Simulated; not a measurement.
# Sc6Sb2Fe, a composed functional: a self-consistent calculation at fixed positions

Program: an electronic-structure code (development build), plane waves with its own PAW datasets. The cell matches entry 1531851 of the Crystallography Open Database, at 0.981 times its volume per atom.

## Input

Lengths are in Å, energies in eV and positions fractional. Keys for the starting density, mixing and convergence are left out.

```yaml
crystal:
  lattice:
    - [3.769525, 6.529004, 0.0]
    - [-3.769525, 6.529004, 0.0]
    - [0.0, 0.0, 3.912118]
  atoms:
    - { symbol: Sc, position: [0.234, 0.766, 0.0] }
    - { symbol: Sc, position: [0.766, 0.0, 0.0] }
    - { symbol: Sc, position: [0.0, 0.234, 0.0] }
    - { symbol: Sb, position: [0.3333, 0.3334, 0.0] }
    - { symbol: Sb, position: [0.6667, 0.6666, 0.0] }
    - { symbol: Sc, position: [0.605, 0.395, 0.5] }
    - { symbol: Sc, position: [0.395, 0.0, 0.5] }
    - { symbol: Sc, position: [0.0, 0.605, 0.5] }
    - { symbol: Fe, position: [0.0, 0.0, 0.5] }
kpoints:
  mp_grid: { grid: [2, 2, 3], shift: [0, 0, 0] }
magnetization:
  spin_polarized: false
scf:
  occupations: { method: cold, width: 0.1427 }
hamiltonian:
  pseudopotentials: { kind: paw }
  xc:
    exchange: pbe
    correlation: pbe
    exx: { coeff: 0.23, omega: 0.177 }
basis:
  ecutwfc: 420
```

## Result

The hybrid ran on the mesh above. Its free energy and density were then corrected to a 3×3×5 mesh, by adding the change that a PBE run showed between the two meshes.

- Free energy: -30275.8489 eV per cell, -3363.9832 eV per atom (its zero depends on the PAW datasets)
- Valence electrons: 112
- k-points at the start of the run: 6
- Spin: not polarised

Electrons near each atom are the smooth valence density's integral over a sphere (radii in Å: Sc 1.40, Sb 1.40, Fe 1.40). The spheres may overlap, only waves up to 11 Å⁻¹ are summed, and the values aren't ionic charges.

| Atom | Electrons |
|---|---|
| Sc 1 | 9.58 |
| Sc 2 | 9.58 |
| Sc 3 | 9.58 |
| Sb 4 | 13.38 |
| Sb 5 | 13.38 |
| Sc 6 | 9.42 |
| Sc 7 | 9.42 |
| Sc 8 | 9.42 |
| Fe 9 | 15.85 |

Long-wave Fourier components of the smooth valence density, as its integral over the cell times exp(-iG·r), in electrons:

| h k l | d, Å | Re | Im |
|---|---|---|---|
| 0 1 0 | 6.529 | 7.68 | 0.00 |
| 1 0 0 | 6.529 | 7.70 | 0.00 |
| 1 1 0 | 6.529 | 7.70 | 0.00 |
| 0 0 1 | 3.912 | 8.39 | 0.00 |
| 1 -1 0 | 3.769 | 18.3 | -2.98 |
| 1 2 0 | 3.769 | 18.3 | -2.98 |
| 2 1 0 | 3.769 | 18.3 | 2.98 |
| 0 1 1 | 3.356 | -9.79 | 0.00 |
| 0 1 -1 | 3.356 | -9.79 | 0.00 |
| 1 0 1 | 3.356 | -9.79 | 0.00 |
| 1 0 -1 | 3.356 | -9.79 | 0.00 |
| 1 1 1 | 3.356 | -9.79 | 0.00 |
| 1 1 -1 | 3.356 | -9.79 | 0.00 |
| 0 2 0 | 3.264 | 6.01 | 0.00 |

This state isn't known to be the ground state.
